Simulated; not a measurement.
# Ga2La, a composed functional: a self-consistent calculation at fixed positions

Program: an electronic-structure code (development build), plane waves with its own PAW datasets. The cell matches entry 1523791 of the Crystallography Open Database, at 0.975 times its volume per atom.

## Input

Lengths are in Å, energies in eV and positions fractional. Keys for the starting density, mixing and convergence are left out.

```yaml
crystal:
  lattice:
    - [4.283826, 0.0, 0.0]
    - [-2.141913, 3.709902, 0.0]
    - [0.0, 0.0, 4.379022]
  atoms:
    - { symbol: Ga, position: [0.3333, 0.6667, 0.5] }
    - { symbol: Ga, position: [0.6666, 0.3333, 0.5] }
    - { symbol: La, position: [0.0, 0.0, 0.0] }
kpoints:
  mp_grid: { grid: [3, 3, 3], shift: [0, 0, 0] }
magnetization:
  spin_polarized: false
scf:
  occupations: { method: fermi_dirac, width: 0.113 }
hamiltonian:
  pseudopotentials: { kind: paw }
  xc: { preset: r2scan0, exx: 0.093 }
basis:
  ecutwfc: 500
```

## Result

The hybrid ran on the mesh above. Its free energy and density were then corrected to a 5×5×4 mesh, by adding the change that an r2SCAN run showed between the two meshes.

- Free energy: -13846.7277 eV per cell, -4615.5759 eV per atom (its zero depends on the PAW datasets)
- Valence electrons: 37
- k-points at the start of the run: 8
- Spin: not polarised

Electrons near each atom are the smooth valence density's integral over a sphere (radii in Å: Ga 1.40, La 1.40). The spheres may overlap, only waves up to 11 Å⁻¹ are summed, and the values aren't ionic charges.

| Atom | Electrons |
|---|---|
| Ga 1 | 12.27 |
| Ga 2 | 12.27 |
| La 3 | 8.18 |

Long-wave Fourier components of the smooth valence density, as its integral over the cell times exp(-iG·r), in electrons:

| h k l | d, Å | Re | Im |
|---|---|---|---|
| 0 0 1 | 4.379 | -15.0 | 0.00 |
| 1 0 0 | 3.710 | -4.79 | 0.00 |
| 1 -1 0 | 3.710 | -4.79 | 0.00 |
| 0 1 0 | 3.710 | -4.79 | 0.00 |
| 1 0 1 | 2.831 | 12.3 | 0.00 |
| 1 0 -1 | 2.831 | 12.3 | 0.00 |
| 1 -1 1 | 2.831 | 12.3 | 0.00 |
| 1 -1 -1 | 2.831 | 12.3 | 0.00 |
| 0 1 1 | 2.831 | 12.3 | 0.00 |
| 0 1 -1 | 2.831 | 12.3 | 0.00 |
| 0 0 2 | 2.189 | 16.7 | 0.00 |
| 2 -1 0 | 2.142 | 16.3 | 0.01 |
| 1 1 0 | 2.142 | 16.3 | 0.00 |
| 1 -2 0 | 2.142 | 16.3 | 0.00 |

This state isn't known to be the ground state.
